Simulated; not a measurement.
# Mg4Pb4Li8, r2SCAN: a self-consistent calculation at fixed positions

Program: an electronic-structure code (development build), plane waves with its own PAW datasets. The cell is a slab in vacuum. It was generated, and needn't be a real material.

## Input

Lengths are in Å, energies in eV and positions fractional. Keys for the starting density, mixing and convergence are left out.

```yaml
crystal:
  lattice:
    - [4.965124, 0.0, 0.0]
    - [2.520586, 4.34479, 0.0]
    - [0.0, 0.0, 22.952227]
  atoms:
    - { symbol: Mg, position: [0.195012, 0.247095, 0.104297] }
    - { symbol: Mg, position: [0.643753, 0.513372, 0.291696] }
    - { symbol: Mg, position: [0.993154, 0.827723, 0.439873] }
    - { symbol: Mg, position: [0.390031, 0.084912, 0.61619] }
    - { symbol: Pb, position: [0.533639, 0.536486, 0.015719] }
    - { symbol: Pb, position: [0.909671, 0.87112, 0.193642] }
    - { symbol: Pb, position: [0.351056, 0.137777, 0.370164] }
    - { symbol: Pb, position: [0.720618, 0.463613, 0.536212] }
    - { symbol: Li, position: [0.637636, 0.456817, 0.144388] }
    - { symbol: Li, position: [0.95234, 0.84274, 0.326894] }
    - { symbol: Li, position: [0.398232, 0.096714, 0.503898] }
    - { symbol: Li, position: [0.751704, 0.37603, 0.686273] }
    - { symbol: Li, position: [0.909996, 0.911676, 0.051249] }
    - { symbol: Li, position: [0.268587, 0.163008, 0.247997] }
    - { symbol: Li, position: [0.65143, 0.512639, 0.419508] }
    - { symbol: Li, position: [0.008083, 0.775049, 0.581508] }
kpoints:
  mp_grid: { grid: [4, 4, 1], shift: [0.0, 0.5, 0.0] }
magnetization:
  spin_polarized: false
scf:
  occupations: { method: fermi_dirac }
  lower_state_search: "off"
hamiltonian:
  pseudopotentials: { kind: paw }
  xc: r2scan
basis:
  ecutwfc: 500
```

## Result

- Free energy: -57031.1455 eV per cell, -3564.4466 eV per atom (its zero depends on the PAW datasets)
- Energy extrapolated to zero smearing: -57031.0539 eV per cell
- Valence electrons: 120
- k-points at the start of the run: 8
- Spin: not polarised

Electrons near each atom are the smooth valence density's integral over a sphere (radii in Å: Mg 1.40, Pb 1.40, Li 1.40). The spheres may overlap, only waves up to 11 Å⁻¹ are summed, and the values aren't ionic charges.

| Atom | Electrons |
|---|---|
| Mg 1 | 8.72 |
| Mg 2 | 8.74 |
| Mg 3 | 8.77 |
| Mg 4 | 8.78 |
| Pb 5 | 11.97 |
| Pb 6 | 12.03 |
| Pb 7 | 12.12 |
| Pb 8 | 12.10 |
| Li 9 | 2.64 |
| Li 10 | 2.69 |
| Li 11 | 2.66 |
| Li 12 | 2.25 |
| Li 13 | 2.56 |
| Li 14 | 2.59 |
| Li 15 | 2.70 |
| Li 16 | 2.56 |

Long-wave Fourier components of the smooth valence density, as the integral over the cell of the density times exp(-iG·r), in electrons:

| h k l | d, Å | Re | Im |
|---|---|---|---|
| 0 0 1 | 22.952 | -21.7 | -40.0 |
| 0 0 2 | 11.476 | 17.4 | -15.7 |
| 0 0 3 | 7.651 | 6.56 | -1.40 |
| 0 0 4 | 5.738 | -3.09 | -9.89 |
| 0 0 5 | 4.590 | 12.5 | 0.76 |
| 0 1 0 | 4.345 | -2.65 | -4.70 |
| 1 1 0 | 4.327 | -0.43 | -7.34 |
| 1 0 0 | 4.295 | -8.13 | 7.01 |
| 0 1 1 | 4.269 | -5.33 | -0.99 |
| 0 1 -1 | 4.269 | -11.5 | 4.45 |
| 1 1 1 | 4.252 | 15.8 | 2.62 |
| 1 1 -1 | 4.252 | 4.53 | 3.01 |
| 1 0 1 | 4.221 | 2.02 | -9.92 |
| 1 0 -1 | 4.221 | -0.79 | 2.93 |

This state isn't known to be the ground state.
